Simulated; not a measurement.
# Rh2O4, PBE +U: a self-consistent calculation at fixed positions

Program: an electronic-structure code (development build), plane waves with its own PAW datasets. The cell is a known structure type with other elements put in, at an estimated volume. It was generated, and needn't be a real material.

## Input

Lengths are in Å, energies in eV and positions fractional. Keys for the starting density, mixing and convergence are left out.

```yaml
crystal:
  lattice:
    - [4.5904266, 0.0, 0.0]
    - [0.0, 4.5904266, 0.0]
    - [0.0, 0.0, 3.01752462]
  atoms:
    - { symbol: Rh, position: [0.0, 0.0, 0.0], spin: 5.0 }
    - { symbol: Rh, position: [0.5, 0.5, 0.5], spin: -5.0 }
    - { symbol: O, position: [0.304, 0.304, 0.0] }
    - { symbol: O, position: [0.696, 0.696, 0.0] }
    - { symbol: O, position: [0.804, 0.196, 0.5] }
    - { symbol: O, position: [0.196, 0.804, 0.5] }
kpoints:
  mp_grid: { grid: [4, 4, 6], shift: [0.0, 0.0, 0.5] }
magnetization:
  spin_polarized: true
scf:
  occupations: { method: fermi_dirac }
hamiltonian:
  pseudopotentials: { kind: paw }
  xc: pbe
  hubbard:
    projectors: all-electron-ortho-atomic
    sites: [{ species: Rh, l: d, u_eff: 2.26 }]
basis:
  ecutwfc: 420
```

## Result

- Free energy: -15067.0520 eV per cell, -2511.1753 eV per atom (its zero depends on the PAW datasets)
- Energy extrapolated to zero smearing: -15066.9921 eV per cell
- Valence electrons: 58
- k-points at the start of the run: 21
- Spin: collinear, with every site's spin moment under 0.01 μB

Electrons near each atom are the smooth valence density's integral over a sphere (radii in Å: Rh 1.40, O 0.95). The spheres may overlap, only waves up to 11 Å⁻¹ are summed, and the values aren't ionic charges.

| Atom | Electrons |
|---|---|
| Rh 1 | 16.94 |
| Rh 2 | 16.94 |
| O 3 | 5.69 |
| O 4 | 5.69 |
| O 5 | 5.69 |
| O 6 | 5.69 |

Long-wave Fourier components of the smooth valence density, as its integral over the cell times exp(-iG·r), in electrons:

| h k l | d, Å | Re | Im |
|---|---|---|---|
| 1 1 0 | 3.246 | 24.3 | 0.00 |
| 1 -1 0 | 3.246 | 24.3 | 0.00 |
| 0 1 1 | 2.522 | 12.8 | 0.00 |
| 0 1 -1 | 2.522 | 12.8 | 0.00 |
| 1 0 1 | 2.522 | 12.8 | 0.00 |
| 1 0 -1 | 2.522 | 12.8 | 0.00 |
| 0 2 0 | 2.295 | 5.23 | 0.00 |
| 2 0 0 | 2.295 | 5.23 | 0.00 |
| 1 1 1 | 2.210 | -12.0 | 0.00 |
| 1 1 -1 | 2.210 | -12.0 | 0.00 |
| 1 -1 1 | 2.210 | 12.0 | 0.00 |
| 1 -1 -1 | 2.210 | 12.0 | 0.00 |
| 1 2 0 | 2.053 | 7.36 | 0.00 |
| 1 -2 0 | 2.053 | -7.36 | 0.00 |

This state isn't known to be the ground state.
